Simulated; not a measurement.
# LaB6, r2SCAN: a self-consistent calculation at fixed positions

Program: an electronic-structure code (development build), plane waves with its own PAW datasets. The cell is strained, with displaced atoms. It was generated, and needn't be a real material.

## Input

Lengths are in Å, energies in eV and positions fractional. Keys for the starting density, mixing and convergence are left out.

```yaml
crystal:
  lattice:
    - [4.228303, 0.136469, 0.102698]
    - [0.136469, 4.112415, 0.109908]
    - [0.102698, 0.109908, 4.360772]
  atoms:
    - { symbol: La, position: [0.004398, 0.007625, 0.999625] }
    - { symbol: B, position: [0.497926, 0.514874, 0.226689] }
    - { symbol: B, position: [0.50288, 0.528166, 0.78877] }
    - { symbol: B, position: [0.184147, 0.488858, 0.488579] }
    - { symbol: B, position: [0.823452, 0.47126, 0.496393] }
    - { symbol: B, position: [0.507848, 0.213805, 0.493918] }
    - { symbol: B, position: [0.511163, 0.79604, 0.493417] }
kpoints:
  mp_grid: { grid: [4, 5, 4], shift: [0.5, 0.5, 0.5] }
magnetization:
  spin_polarized: false
scf:
  occupations: { method: fermi_dirac }
  lower_state_search: "off"
hamiltonian:
  pseudopotentials: { kind: paw }
  xc: r2scan
basis:
  ecutwfc: 500
```

## Result

- Free energy: -7207.0555 eV per cell, -1029.5794 eV per atom (its zero depends on the PAW datasets)
- Energy extrapolated to zero smearing: -7207.0332 eV per cell
- Valence electrons: 29
- k-points at the start of the run: 40
- Spin: not polarised

Electrons near each atom are the smooth valence density's integral over a sphere (radii in Å: La 1.40, B 1.15). The spheres may overlap, only waves up to 11 Å⁻¹ are summed, and the values aren't ionic charges.

| Atom | Electrons |
|---|---|
| La 1 | 8.15 |
| B 2 | 3.52 |
| B 3 | 3.26 |
| B 4 | 3.57 |
| B 5 | 3.58 |
| B 6 | 3.59 |
| B 7 | 3.55 |

Long-wave Fourier components of the smooth valence density, as its integral over the cell times exp(-iG·r), in electrons:

| h k l | d, Å | Re | Im |
|---|---|---|---|
| 0 0 1 | 4.353 | -1.20 | -0.40 |
| 1 0 0 | 4.218 | -0.28 | 0.04 |
| 0 1 0 | 4.102 | -0.88 | -0.29 |
| 1 0 1 | 3.100 | 5.22 | -0.15 |
| 0 1 1 | 3.062 | 5.56 | 0.49 |
| 1 1 0 | 3.039 | 4.99 | -0.77 |
| 1 0 -1 | 2.963 | 4.99 | -0.37 |
| 0 1 -1 | 2.914 | 5.29 | 0.11 |
| 1 -1 0 | 2.852 | 4.19 | 0.67 |
| 1 1 1 | 2.577 | 5.11 | -0.24 |
| 1 1 -1 | 2.414 | 3.98 | -0.22 |
| 1 -1 -1 | 2.389 | 4.18 | -0.06 |
| 1 -1 1 | 2.381 | 4.14 | -0.04 |
| 0 0 2 | 2.176 | 3.42 | 0.41 |

This state isn't known to be the ground state.
